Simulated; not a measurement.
# Au2Lu2AgCd, a composed functional: a self-consistent calculation at fixed positions

Program: an electronic-structure code (development build), plane waves with its own PAW datasets. The cell is a stack of two films. It was generated, and needn't be a real material.

## Input

Lengths are in Å, energies in eV and positions fractional. Keys for the starting density, mixing and convergence are left out.

```yaml
crystal:
  lattice:
    - [3.547426, -0.054043, -0.060772]
    - [-0.054043, 3.345851, -0.009521]
    - [-0.197358, -0.030919, 11.20123]
  atoms:
    - { symbol: Au, position: [0.237867, 0.911367, 0.084548] }
    - { symbol: Au, position: [0.231535, 0.920267, 0.409466] }
    - { symbol: Lu, position: [0.74053, 0.420266, 0.248261] }
    - { symbol: Lu, position: [0.738389, 0.398546, 0.584265] }
    - { symbol: Ag, position: [0.920785, 0.174811, 0.923385] }
    - { symbol: Cd, position: [0.412597, 0.687556, 0.782769] }
kpoints:
  mp_grid: { grid: [5, 5, 2], shift: [0.5, 0.0, 0.5] }
magnetization:
  spin_polarized: false
scf:
  occupations: { method: gaussian, width: 0.011 }
  lower_state_search: "off"
hamiltonian:
  pseudopotentials: { kind: paw }
  xc: { exchange: { rpbe: 0.57, b88: 0.43 }, correlation: pbe }
basis:
  ecutwfc: 420
```

## Result

- Free energy: -71730.2634 eV per cell, -11955.0439 eV per atom (its zero depends on the PAW datasets)
- Energy extrapolated to zero smearing: -71730.2632 eV per cell
- Valence electrons: 127
- k-points at the start of the run: 25
- Spin: not polarised

Electrons near each atom are the smooth valence density's integral over a sphere (radii in Å: Au 1.40, Lu 1.40, Ag 1.40, Cd 1.40). The spheres may overlap, only waves up to 11 Å⁻¹ are summed, and the values aren't ionic charges.

| Atom | Electrons |
|---|---|
| Au 1 | 18.01 |
| Au 2 | 17.90 |
| Lu 3 | 22.83 |
| Lu 4 | 22.83 |
| Ag 5 | 18.26 |
| Cd 6 | 18.82 |

Long-wave Fourier components of the smooth valence density, as its integral over the cell times exp(-iG·r), in electrons:

| h k l | d, Å | Re | Im |
|---|---|---|---|
| 0 0 1 | 11.196 | 0.05 | -3.62 |
| 0 0 2 | 5.598 | -2.90 | 1.75 |
| 0 0 3 | 3.732 | -5.75 | 12.7 |
| 1 0 0 | 3.545 | -0.28 | 9.63 |
| 1 0 -1 | 3.414 | 8.96 | -4.09 |
| 1 0 1 | 3.346 | 8.81 | -18.9 |
| 0 1 0 | 3.345 | -7.72 | -5.36 |
| 0 1 -1 | 3.210 | 20.2 | 7.18 |
| 0 1 1 | 3.199 | 12.4 | -3.45 |
| 1 0 -2 | 3.043 | 4.95 | -15.7 |
| 1 0 2 | 2.949 | 31.3 | -3.18 |
| 0 1 -2 | 2.879 | 29.0 | -24.1 |
| 0 1 2 | 2.863 | 20.2 | 6.16 |
| 0 0 4 | 2.799 | -0.42 | -12.4 |

This state isn't known to be the ground state.
